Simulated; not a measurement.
# RhH, a composed functional: a self-consistent calculation at fixed positions

Program: an electronic-structure code (development build), plane waves with its own PAW datasets. The cell is a known structure type with other elements put in, then strained and with its atoms displaced. It was generated, and needn't be a real material.

## Input

Lengths are in Å, energies in eV and positions fractional. Keys for the starting density, mixing and convergence are left out.

```yaml
crystal:
  lattice:
    - [2.772285, 0.022539, -0.011419]
    - [0.022539, 2.704305, -0.046671]
    - [-0.011419, -0.046671, 2.784187]
  atoms:
    - { symbol: Rh, position: [0.991577, 0.01307, 0.994097] }
    - { symbol: H, position: [0.509616, 0.493147, 0.512709] }
kpoints:
  mp_grid: { grid: [6, 7, 6], shift: [0.5, 0.5, 0.0] }
magnetization:
  spin_polarized: false
scf:
  occupations: { method: fermi_dirac }
  lower_state_search: "off"
hamiltonian:
  pseudopotentials: { kind: paw }
  xc: { exchange: r2scan, correlation: pbe }
basis:
  ecutwfc: 500
```

## Result

- Free energy: -6429.1928 eV per cell, -3214.5964 eV per atom (its zero depends on the PAW datasets)
- Energy extrapolated to zero smearing: -6429.1556 eV per cell
- Valence electrons: 18
- k-points at the start of the run: 126
- Spin: not polarised

Electrons near each atom are the smooth valence density's integral over a sphere (radii in Å: Rh 1.40, H 0.66). The spheres may overlap, only waves up to 11 Å⁻¹ are summed, and the values aren't ionic charges.

| Atom | Electrons |
|---|---|
| Rh 1 | 16.05 |
| H 2 | 0.49 |

Long-wave Fourier components of the smooth valence density, as its integral over the cell times exp(-iG·r), in electrons:

| h k l | d, Å | Re | Im |
|---|---|---|---|
| 0 0 1 | 2.783 | 9.43 | 0.42 |
| 1 0 0 | 2.772 | 9.40 | 0.57 |
| 0 1 0 | 2.703 | 9.16 | -0.83 |
| 0 1 -1 | 1.973 | 6.85 | -0.73 |
| 1 0 -1 | 1.972 | 6.89 | 0.11 |
| 1 0 1 | 1.956 | 6.77 | 0.53 |
| 1 1 0 | 1.951 | 6.79 | -0.20 |
| 1 -1 0 | 1.920 | 6.55 | 0.81 |
| 0 1 1 | 1.907 | 6.52 | -0.29 |
| 1 1 -1 | 1.621 | 4.35 | -0.32 |
| 1 -1 1 | 1.594 | 4.15 | 0.80 |
| 1 1 1 | 1.575 | 4.10 | 0.06 |
| 1 -1 -1 | 1.567 | 4.03 | 0.42 |
| 0 0 2 | 1.391 | 3.22 | 0.20 |

This state isn't known to be the ground state.
